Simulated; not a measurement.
# C2Cl6F6Si2, a composed functional: a self-consistent calculation at fixed positions

Program: an electronic-structure code (development build), plane waves with its own PAW datasets. The cell is strained, with displaced atoms. It was generated, and needn't be a real material.

## Input

Lengths are in Å, energies in eV and positions fractional. Keys for the starting density, mixing and convergence are left out.

```yaml
crystal:
  lattice:
    - [5.850473, 4.732945, 0.102635]
    - [5.811605, -4.68471, -0.036397]
    - [0.260575, -0.09094, -6.214724]
  atoms:
    - { symbol: C, position: [0.356677, 0.360216, 0.242321] }
    - { symbol: C, position: [0.647718, 0.646709, 0.766832] }
    - { symbol: Cl, position: [0.301329, 0.959464, 0.204751] }
    - { symbol: Cl, position: [0.055294, 0.707861, 0.807104] }
    - { symbol: Cl, position: [0.696738, 0.051774, 0.813955] }
    - { symbol: Cl, position: [0.93883, 0.290551, 0.202692] }
    - { symbol: F, position: [0.362797, 0.370781, 0.022839] }
    - { symbol: F, position: [0.623452, 0.633051, 0.969223] }
    - { symbol: Cl, position: [0.176824, 0.177486, 0.642924] }
    - { symbol: Cl, position: [0.820245, 0.825974, 0.36615] }
    - { symbol: Si, position: [0.189482, 0.190617, 0.319111] }
    - { symbol: Si, position: [0.808236, 0.800082, 0.678372] }
    - { symbol: F, position: [0.520904, 0.296241, 0.3158] }
    - { symbol: F, position: [0.722885, 0.477457, 0.681393] }
    - { symbol: F, position: [0.471449, 0.716785, 0.684034] }
    - { symbol: F, position: [0.290542, 0.520708, 0.324144] }
kpoints:
  mp_grid: { grid: [3, 3, 3], shift: [0.0, 0.5, 0.5] }
magnetization:
  spin_polarized: false
scf:
  occupations: { method: fermi_dirac, width: 0.1333 }
  lower_state_search: "off"
hamiltonian:
  pseudopotentials: { kind: paw }
  xc:
    exchange: { pbe: { weight: 1.0, kappa: 0.973, mu: 0.2788 } }
    correlation: { pbe: { weight: 1.0, beta: 0.0324 } }
basis:
  ecutwfc: 420
```

## Result

- Free energy: -13317.1724 eV per cell, -832.3233 eV per atom (its zero depends on the PAW datasets)
- Energy extrapolated to zero smearing: -13317.1724 eV per cell
- Valence electrons: 100
- k-points at the start of the run: 14
- Spin: not polarised

Electrons near each atom are the smooth valence density's integral over a sphere (radii in Å: C 1.06, Cl 1.28, F 0.96, Si 1.40). The spheres may overlap, only waves up to 11 Å⁻¹ are summed, and the values aren't ionic charges.

| Atom | Electrons |
|---|---|
| C 1 | 5.72 |
| C 2 | 5.50 |
| Cl 3 | 6.39 |
| Cl 4 | 6.32 |
| Cl 5 | 6.27 |
| Cl 6 | 6.32 |
| F 7 | 6.84 |
| F 8 | 6.93 |
| Cl 9 | 6.32 |
| Cl 10 | 6.36 |
| Si 11 | 4.67 |
| Si 12 | 4.60 |
| F 13 | 6.90 |
| F 14 | 6.80 |
| F 15 | 6.79 |
| F 16 | 6.88 |

Long-wave Fourier components of the smooth valence density, as its integral over the cell times exp(-iG·r), in electrons:

| h k l | d, Å | Re | Im |
|---|---|---|---|
| 1 0 0 | 7.357 | -14.2 | -0.31 |
| 0 1 0 | 7.290 | -13.6 | -0.26 |
| 0 0 1 | 6.214 | 0.13 | 0.36 |
| 1 1 0 | 5.827 | -3.23 | -0.30 |
| 0 1 1 | 4.839 | -22.5 | -0.19 |
| 1 0 -1 | 4.747 | 13.7 | -0.12 |
| 1 0 1 | 4.747 | -21.9 | 0.59 |
| 1 -1 0 | 4.707 | 23.1 | 0.60 |
| 0 1 -1 | 4.626 | 15.8 | 0.01 |
| 1 1 1 | 4.330 | 13.7 | -0.20 |
| 1 1 -1 | 4.175 | -12.7 | 1.34 |
| 1 -1 -1 | 3.807 | 0.47 | 1.30 |
| 1 -1 1 | 3.700 | 0.76 | -0.36 |
| 2 0 0 | 3.679 | -9.74 | 1.47 |

This state isn't known to be the ground state.
